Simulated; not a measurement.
# Nb2Br10, PBE with spin-orbit coupling: a self-consistent calculation at fixed positions

Program: an electronic-structure code (development build), plane waves with its own PAW datasets. The cell matches entry 8102968 of the Crystallography Open Database, at 1.006 times its volume per atom.

## Input

Lengths are in Å, energies in eV and positions fractional. Keys for the starting density, mixing and convergence are left out.

```yaml
crystal:
  lattice:
    - [6.472756, 0.0, 0.0]
    - [-3.105418, 6.322191, 0.0]
    - [-0.149143, -3.527712, 8.928795]
  atoms:
    - { symbol: Nb, position: [0.89344, 0.77745, 0.27635] }
    - { symbol: Nb, position: [0.10656, 0.22255, 0.72365] }
    - { symbol: Br, position: [0.2479, 0.18731, 0.45515] }
    - { symbol: Br, position: [0.7521, 0.81269, 0.54485] }
    - { symbol: Br, position: [0.12329, 0.61827, 0.35255] }
    - { symbol: Br, position: [0.87671, 0.38173, 0.64745] }
    - { symbol: Br, position: [0.69257, 0.99432, 0.25183] }
    - { symbol: Br, position: [0.30743, 0.00568, 0.74817] }
    - { symbol: Br, position: [0.54584, 0.41557, 0.16637] }
    - { symbol: Br, position: [0.45416, 0.58443, 0.83363] }
    - { symbol: Br, position: [0.07785, 0.81505, 0.06369] }
    - { symbol: Br, position: [0.92215, 0.18495, 0.93631] }
kpoints:
  mp_grid: { grid: [3, 3, 2], shift: [0.5, 0.5, 0.0] }
magnetization:
  noncollinear: true
  spin_orbit: true
scf:
  occupations: { method: fermi_dirac }
hamiltonian:
  pseudopotentials: { kind: paw_fr }
  xc: pbe
basis:
  ecutwfc: 420
```

## Result

- Free energy: -36952.3520 eV per cell, -3079.3627 eV per atom (its zero depends on the PAW datasets)
- Energy extrapolated to zero smearing: -36952.3513 eV per cell
- Valence electrons: 96
- k-points at the start of the run: 10
- Spin: spinor wavefunctions, with every site's spin moment under 0.01 μB

Electrons near each atom are the smooth valence density's integral over a sphere (radii in Å: Nb 1.40, Br 1.40). The spheres may overlap, only waves up to 11 Å⁻¹ are summed, and the values aren't ionic charges.

| Atom | Electrons |
|---|---|
| Nb 1 | 11.32 |
| Nb 2 | 11.32 |
| Br 3 | 6.11 |
| Br 4 | 6.11 |
| Br 5 | 6.09 |
| Br 6 | 6.09 |
| Br 7 | 6.09 |
| Br 8 | 6.09 |
| Br 9 | 6.10 |
| Br 10 | 6.10 |
| Br 11 | 6.10 |
| Br 12 | 6.10 |

Long-wave Fourier components of the smooth valence density, as its integral over the cell times exp(-iG·r), in electrons:

| h k l | d, Å | Re | Im |
|---|---|---|---|
| 0 0 1 | 8.929 | -5.85 | 0.00 |
| 0 1 -1 | 6.034 | -24.1 | 0.00 |
| 0 1 0 | 5.880 | 5.62 | 0.00 |
| 1 0 0 | 5.708 | 19.6 | 0.00 |
| 1 -1 0 | 5.631 | 17.6 | 0.00 |
| 1 0 -1 | 5.275 | -17.7 | 0.00 |
| 1 -1 1 | 5.173 | -17.1 | 0.00 |
| 0 0 2 | 4.464 | -19.6 | 0.00 |
| 1 0 1 | 4.449 | 9.43 | 0.00 |
| 1 -1 -1 | 4.438 | 11.0 | 0.00 |
| 0 1 -2 | 4.424 | 4.38 | 0.00 |
| 0 1 1 | 4.246 | 18.9 | 0.00 |
| 1 0 -2 | 3.885 | -7.79 | 0.00 |
| 1 -1 2 | 3.826 | -9.77 | 0.00 |

This state isn't known to be the ground state.
